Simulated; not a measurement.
# Si4Mo12, LDA: a self-consistent calculation at fixed positions

Program: an electronic-structure code (development build), plane waves with its own PAW datasets. The cell matches entry 1538778 of the Crystallography Open Database, at 0.999 times its volume per atom.

## Input

Lengths are in Å, energies in eV and positions fractional. Keys for the starting density, mixing and convergence are left out.

```yaml
crystal:
  lattice:
    - [9.76835519, 0.0, 0.0]
    - [0.0, 4.88417759, 0.0]
    - [0.0, 0.0, 4.88417759]
  atoms:
    - { symbol: Si, position: [0.0, 0.0, 0.0] }
    - { symbol: Si, position: [0.5, 0.0, 0.0] }
    - { symbol: Si, position: [0.25, 0.5, 0.5] }
    - { symbol: Si, position: [0.75, 0.5, 0.5] }
    - { symbol: Mo, position: [0.125, 0.0, 0.5] }
    - { symbol: Mo, position: [0.625, 0.0, 0.5] }
    - { symbol: Mo, position: [0.25, 0.75, 0.0] }
    - { symbol: Mo, position: [0.75, 0.75, 0.0] }
    - { symbol: Mo, position: [0.375, 0.0, 0.5] }
    - { symbol: Mo, position: [0.875, 0.0, 0.5] }
    - { symbol: Mo, position: [0.25, 0.25, 0.0] }
    - { symbol: Mo, position: [0.75, 0.25, 0.0] }
    - { symbol: Mo, position: [0.0, 0.5, 0.75] }
    - { symbol: Mo, position: [0.5, 0.5, 0.75] }
    - { symbol: Mo, position: [0.0, 0.5, 0.25] }
    - { symbol: Mo, position: [0.5, 0.5, 0.25] }
kpoints:
  mp_grid: { grid: [2, 4, 4], shift: [0.0, 0.5, 0.5] }
magnetization:
  spin_polarized: false
scf:
  occupations: { method: fermi_dirac }
hamiltonian:
  pseudopotentials: { kind: paw }
  xc: lda
basis:
  ecutwfc: 420
```

## Result

- Free energy: -60554.8021 eV per cell, -3784.6751 eV per atom (its zero depends on the PAW datasets)
- Energy extrapolated to zero smearing: -60554.6720 eV per cell
- Valence electrons: 184
- k-points at the start of the run: 6
- Spin: not polarised

Electrons near each atom are the smooth valence density's integral over a sphere (radii in Å: Si 1.40, Mo 1.40). The spheres may overlap, only waves up to 11 Å⁻¹ are summed, and the values aren't ionic charges.

| Atom | Electrons |
|---|---|
| Si 1 | 3.76 |
| Si 2 | 3.76 |
| Si 3 | 3.76 |
| Si 4 | 3.76 |
| Mo 5 | 13.03 |
| Mo 6 | 13.03 |
| Mo 7 | 13.03 |
| Mo 8 | 13.03 |
| Mo 9 | 13.03 |
| Mo 10 | 13.03 |
| Mo 11 | 13.03 |
| Mo 12 | 13.03 |
| Mo 13 | 13.03 |
| Mo 14 | 13.03 |
| Mo 15 | 13.03 |
| Mo 16 | 13.03 |

Long-wave Fourier components of the smooth valence density, as its integral over the cell times exp(-iG·r), in electrons:

| h k l | d, Å | Re | Im |
|---|---|---|---|
| 0 0 1 | 4.884 | -0.02 | 0.00 |
| 0 1 0 | 4.884 | 0.02 | 0.00 |
| 2 0 1 | 3.454 | -29.3 | 0.00 |
| 2 0 -1 | 3.454 | -29.3 | 0.00 |
| 2 1 0 | 3.454 | -29.3 | 0.00 |
| 2 -1 0 | 3.454 | -29.3 | 0.00 |
| 0 1 1 | 3.454 | -29.3 | 0.00 |
| 0 1 -1 | 3.454 | -29.3 | 0.00 |
| 4 0 0 | 2.442 | 26.1 | 0.00 |
| 0 0 2 | 2.442 | 26.1 | 0.00 |
| 0 2 0 | 2.442 | 26.1 | 0.00 |
| 4 0 1 | 2.184 | 40.3 | 0.00 |
| 4 0 -1 | 2.184 | 40.3 | 0.00 |
| 4 1 0 | 2.184 | -40.3 | 0.00 |

This state isn't known to be the ground state.
